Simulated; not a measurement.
# O3H2, r2SCAN: a self-consistent calculation at fixed positions

Program: an electronic-structure code (development build), plane waves with its own PAW datasets. The system is an isolated atom, molecule or cluster in a periodic box.

## Input

Lengths are in Å, energies in eV and positions fractional. Keys for the starting density, mixing and convergence are left out.

```yaml
crystal:
  lattice:
    - [11.850005, 0.0, 0.0]
    - [0.0, 11.850005, 0.0]
    - [0.0, 0.0, 11.850005]
  atoms:
    - { symbol: O, position: [0.5, 0.5, 0.5] }
    - { symbol: O, position: [0.590368408, 0.5, 0.562691323] }
    - { symbol: H, position: [0.576467513, 0.5, 0.643429462] }
    - { symbol: O, position: [0.409631592, 0.5, 0.562691323] }
    - { symbol: H, position: [0.423532487, 0.5, 0.643429462] }
kpoints:
  mp_grid: { grid: [1, 1, 1], shift: [0.0, 0.0, 0.0] }
magnetization:
  spin_polarized: false
scf:
  occupations: { method: fermi_dirac, width: 0.0372 }
  lower_state_search: "off"
hamiltonian:
  pseudopotentials: { kind: paw }
  xc: r2scan
basis:
  ecutwfc: 500
```

## Result

- Free energy: -1729.0438 eV per cell, -345.8088 eV per atom (its zero depends on the PAW datasets)
- Energy extrapolated to zero smearing: -1729.0438 eV per cell
- Valence electrons: 20
- k-points at the start of the run: 1
- Spin: not polarised

Electrons near each atom are the smooth valence density's integral over a sphere (radii in Å: O 0.95, H 0.66). The spheres may overlap, only waves up to 11 Å⁻¹ are summed, and the values aren't ionic charges.

| Atom | Electrons |
|---|---|
| O 1 | 6.21 |
| O 2 | 6.11 |
| H 3 | 1.04 |
| O 4 | 6.11 |
| H 5 | 1.04 |

Long-wave Fourier components of the smooth valence density, as its integral over the cell times exp(-iG·r), in electrons:

| h k l | d, Å | Re | Im |
|---|---|---|---|
| 0 0 1 | 11.850 | -18.1 | 5.77 |
| 0 1 0 | 11.850 | -19.5 | 0.00 |
| 1 0 0 | 11.850 | -17.4 | 0.00 |
| 0 1 1 | 8.379 | 17.6 | -5.62 |
| 0 1 -1 | 8.379 | 17.6 | 5.62 |
| 1 0 1 | 8.379 | 15.8 | -4.78 |
| 1 0 -1 | 8.379 | 15.8 | 4.78 |
| 1 1 0 | 8.379 | 16.9 | 0.00 |
| 1 -1 0 | 8.379 | 16.9 | 0.00 |
| 1 1 1 | 6.842 | -15.4 | 4.66 |
| 1 1 -1 | 6.842 | -15.4 | -4.66 |
| 1 -1 1 | 6.842 | -15.4 | 4.66 |
| 1 -1 -1 | 6.842 | -15.4 | -4.66 |
| 0 0 2 | 5.925 | 13.3 | -9.37 |

This state isn't known to be the ground state.
